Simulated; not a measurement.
# Be2K8As4, BLYP: a self-consistent calculation at fixed positions

Program: an electronic-structure code (development build), plane waves with its own PAW datasets. The cell is a slab in vacuum. It was generated, and needn't be a real material.

## Input

Lengths are in Å, energies in eV and positions fractional. Keys for the starting density, mixing and convergence are left out.

```yaml
crystal:
  lattice:
    - [5.695506, 0.0, 0.0]
    - [-2.4837, 8.813748, 0.0]
    - [0.0, 0.0, 21.818271]
  atoms:
    - { symbol: Be, position: [0.240252, 0.918812, 0.122162] }
    - { symbol: Be, position: [0.674336, 0.83937, 0.362441] }
    - { symbol: K, position: [0.760639, 0.015577, 0.215875] }
    - { symbol: K, position: [0.20173, 0.921029, 0.458451] }
    - { symbol: K, position: [0.684895, 0.840869, 0.033654] }
    - { symbol: K, position: [0.174039, 0.738676, 0.273895] }
    - { symbol: As, position: [0.337397, 0.142995, 0.146111] }
    - { symbol: As, position: [0.789062, 0.056593, 0.376692] }
    - { symbol: As, position: [0.090543, 0.680307, 0.113769] }
    - { symbol: As, position: [0.586563, 0.602663, 0.345004] }
    - { symbol: K, position: [0.541523, 0.554481, 0.173772] }
    - { symbol: K, position: [0.992847, 0.41828, 0.397394] }
    - { symbol: K, position: [0.936495, 0.371856, 0.069321] }
    - { symbol: K, position: [0.339294, 0.189125, 0.293887] }
kpoints:
  mp_grid: { grid: [4, 2, 1], shift: [0.0, 0.0, 0.0] }
magnetization:
  spin_polarized: false
scf:
  occupations: { method: fermi_dirac }
  lower_state_search: "off"
hamiltonian:
  pseudopotentials: { kind: paw }
  xc: blyp
basis:
  ecutwfc: 420
```

## Result

- Free energy: -32006.7424 eV per cell, -2286.1959 eV per atom (its zero depends on the PAW datasets)
- Energy extrapolated to zero smearing: -32006.7104 eV per cell
- Valence electrons: 136
- k-points at the start of the run: 6
- Spin: not polarised

Electrons near each atom are the smooth valence density's integral over a sphere (radii in Å: Be 1.31, K 1.40, As 1.40). The spheres may overlap, only waves up to 11 Å⁻¹ are summed, and the values aren't ionic charges.

| Atom | Electrons |
|---|---|
| Be 1 | 2.02 |
| Be 2 | 2.20 |
| K 3 | 7.83 |
| K 4 | 7.79 |
| K 5 | 7.79 |
| K 6 | 7.83 |
| As 7 | 14.08 |
| As 8 | 14.16 |
| As 9 | 14.10 |
| As 10 | 14.02 |
| K 11 | 7.83 |
| K 12 | 7.82 |
| K 13 | 7.84 |
| K 14 | 7.83 |

Long-wave Fourier components of the smooth valence density, as its integral over the cell times exp(-iG·r), in electrons:

| h k l | d, Å | Re | Im |
|---|---|---|---|
| 0 0 1 | 21.818 | 4.69 | -94.5 |
| 0 0 2 | 10.909 | -12.1 | -1.47 |
| 0 1 0 | 8.814 | 8.97 | 11.1 |
| 0 1 1 | 8.172 | -1.49 | -0.21 |
| 0 1 -1 | 8.172 | -11.3 | 8.54 |
| 0 0 3 | 7.273 | 5.37 | -38.6 |
| 0 1 2 | 6.856 | 2.75 | 6.67 |
| 0 1 -2 | 6.856 | -1.11 | 0.63 |
| 0 1 3 | 5.610 | -5.80 | 8.13 |
| 0 1 -3 | 5.610 | -9.17 | 0.98 |
| 1 0 0 | 5.482 | 1.54 | 0.56 |
| 0 0 4 | 5.455 | -37.9 | -6.81 |
| 1 -1 0 | 5.351 | -0.53 | -1.07 |
| 1 0 1 | 5.317 | 0.37 | -2.54 |

This state isn't known to be the ground state.
